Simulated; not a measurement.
# LaB6, PBE with spin-orbit coupling: a self-consistent calculation at fixed positions

Program: an electronic-structure code (development build), plane waves with its own PAW datasets. The cell matches entry 2104747 of the Crystallography Open Database, at 0.976 times its volume per atom.

## Input

Lengths are in Å, energies in eV and positions fractional. Keys for the starting density, mixing and convergence are left out.

```yaml
crystal:
  lattice:
    - [4.123208, 0.0, 0.0]
    - [0.0, 4.123208, 0.0]
    - [0.0, 0.0, 4.123208]
  atoms:
    - { symbol: La, position: [0.0, 0.0, 0.0] }
    - { symbol: B, position: [0.19854, 0.5, 0.5] }
    - { symbol: B, position: [0.5, 0.19854, 0.5] }
    - { symbol: B, position: [0.80146, 0.5, 0.5] }
    - { symbol: B, position: [0.5, 0.80146, 0.5] }
    - { symbol: B, position: [0.5, 0.5, 0.19854] }
    - { symbol: B, position: [0.5, 0.5, 0.80146] }
kpoints:
  mp_grid: { grid: [5, 5, 5], shift: [0.5, 0.5, 0.5] }
magnetization:
  noncollinear: true
  spin_orbit: true
scf:
  occupations: { method: fermi_dirac, width: 0.0162 }
hamiltonian:
  pseudopotentials: { kind: paw_fr }
  xc: pbe
basis:
  ecutwfc: 420
```

## Result

- Free energy: -7194.7461 eV per cell, -1027.8209 eV per atom (its zero depends on the PAW datasets)
- Energy extrapolated to zero smearing: -7194.7450 eV per cell
- Valence electrons: 29
- k-points at the start of the run: 10
- Spin: spinor wavefunctions, with every site's spin moment under 0.01 μB

Electrons near each atom are the smooth valence density's integral over a sphere (radii in Å: La 1.40, B 1.15). The spheres may overlap, only waves up to 11 Å⁻¹ are summed, and the values aren't ionic charges.

| Atom | Electrons |
|---|---|
| La 1 | 8.22 |
| B 2 | 3.62 |
| B 3 | 3.62 |
| B 4 | 3.62 |
| B 5 | 3.62 |
| B 6 | 3.62 |
| B 7 | 3.62 |

Long-wave Fourier components of the smooth valence density, as its integral over the cell times exp(-iG·r), in electrons:

| h k l | d, Å | Re | Im |
|---|---|---|---|
| 0 0 1 | 4.123 | -0.69 | 0.00 |
| 0 1 0 | 4.123 | -0.69 | 0.00 |
| 1 0 0 | 4.123 | -0.69 | 0.00 |
| 0 1 1 | 2.916 | 4.75 | 0.00 |
| 0 1 -1 | 2.916 | 4.75 | 0.00 |
| 1 0 1 | 2.916 | 4.75 | 0.00 |
| 1 0 -1 | 2.916 | 4.75 | 0.00 |
| 1 1 0 | 2.916 | 4.75 | 0.00 |
| 1 -1 0 | 2.916 | 4.75 | 0.00 |
| 1 1 1 | 2.381 | 4.32 | 0.00 |
| 1 1 -1 | 2.381 | 4.32 | 0.00 |
| 1 -1 1 | 2.381 | 4.32 | 0.00 |
| 1 -1 -1 | 2.381 | 4.32 | 0.00 |
| 0 0 2 | 2.062 | 3.09 | 0.00 |

This state isn't known to be the ground state.
